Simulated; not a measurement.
# Sr3FSn, PBE: a self-consistent calculation at fixed positions

Program: an electronic-structure code (development build), plane waves with its own PAW datasets. The cell is a known structure type with other elements put in, at an estimated volume. It was generated, and needn't be a real material.

## Input

Lengths are in Å, energies in eV and positions fractional. Keys for the starting density, mixing and convergence are left out.

```yaml
crystal:
  lattice:
    - [5.105913, 0.0, 0.0]
    - [0.0, 5.105913, 0.0]
    - [0.0, 0.0, 5.105913]
  atoms:
    - { symbol: Sr, position: [0.0, 0.5, 0.5] }
    - { symbol: Sr, position: [0.5, 0.0, 0.5] }
    - { symbol: Sr, position: [0.5, 0.5, 0.0] }
    - { symbol: F, position: [0.5, 0.5, 0.5] }
    - { symbol: Sn, position: [0.0, 0.0, 0.0] }
kpoints:
  mp_grid: { grid: [4, 4, 4], shift: [0.5, 0.5, 0.5] }
magnetization:
  spin_polarized: false
scf:
  occupations: { method: fermi_dirac }
  lower_state_search: "off"
hamiltonian:
  pseudopotentials: { kind: paw }
  xc: pbe
basis:
  ecutwfc: 420
```

## Result

- Free energy: -17468.9059 eV per cell, -3493.7812 eV per atom (its zero depends on the PAW datasets)
- Energy extrapolated to zero smearing: -17468.8416 eV per cell
- Valence electrons: 51
- k-points at the start of the run: 4
- Spin: not polarised

Electrons near each atom are the smooth valence density's integral over a sphere (radii in Å: Sr 1.40, F 0.96, Sn 1.40). The spheres may overlap, only waves up to 11 Å⁻¹ are summed, and the values aren't ionic charges.

| Atom | Electrons |
|---|---|
| Sr 1 | 8.12 |
| Sr 2 | 8.12 |
| Sr 3 | 8.12 |
| F 4 | 6.73 |
| Sn 5 | 12.25 |

Long-wave Fourier components of the smooth valence density, as its integral over the cell times exp(-iG·r), in electrons:

| h k l | d, Å | Re | Im |
|---|---|---|---|
| 0 0 1 | 5.106 | -2.05 | 0.00 |
| 0 1 0 | 5.106 | -2.05 | 0.00 |
| 1 0 0 | 5.106 | -2.05 | 0.00 |
| 0 1 1 | 3.610 | 9.68 | 0.00 |
| 0 1 -1 | 3.610 | 9.68 | 0.00 |
| 1 0 1 | 3.610 | 9.68 | 0.00 |
| 1 0 -1 | 3.610 | 9.68 | 0.00 |
| 1 1 0 | 3.610 | 9.68 | 0.00 |
| 1 -1 0 | 3.610 | 9.68 | 0.00 |
| 1 1 1 | 2.948 | 16.1 | 0.00 |
| 1 1 -1 | 2.948 | 16.1 | 0.00 |
| 1 -1 1 | 2.948 | 16.1 | 0.00 |
| 1 -1 -1 | 2.948 | 16.1 | 0.00 |
| 0 0 2 | 2.553 | 23.0 | 0.00 |

This state isn't known to be the ground state.
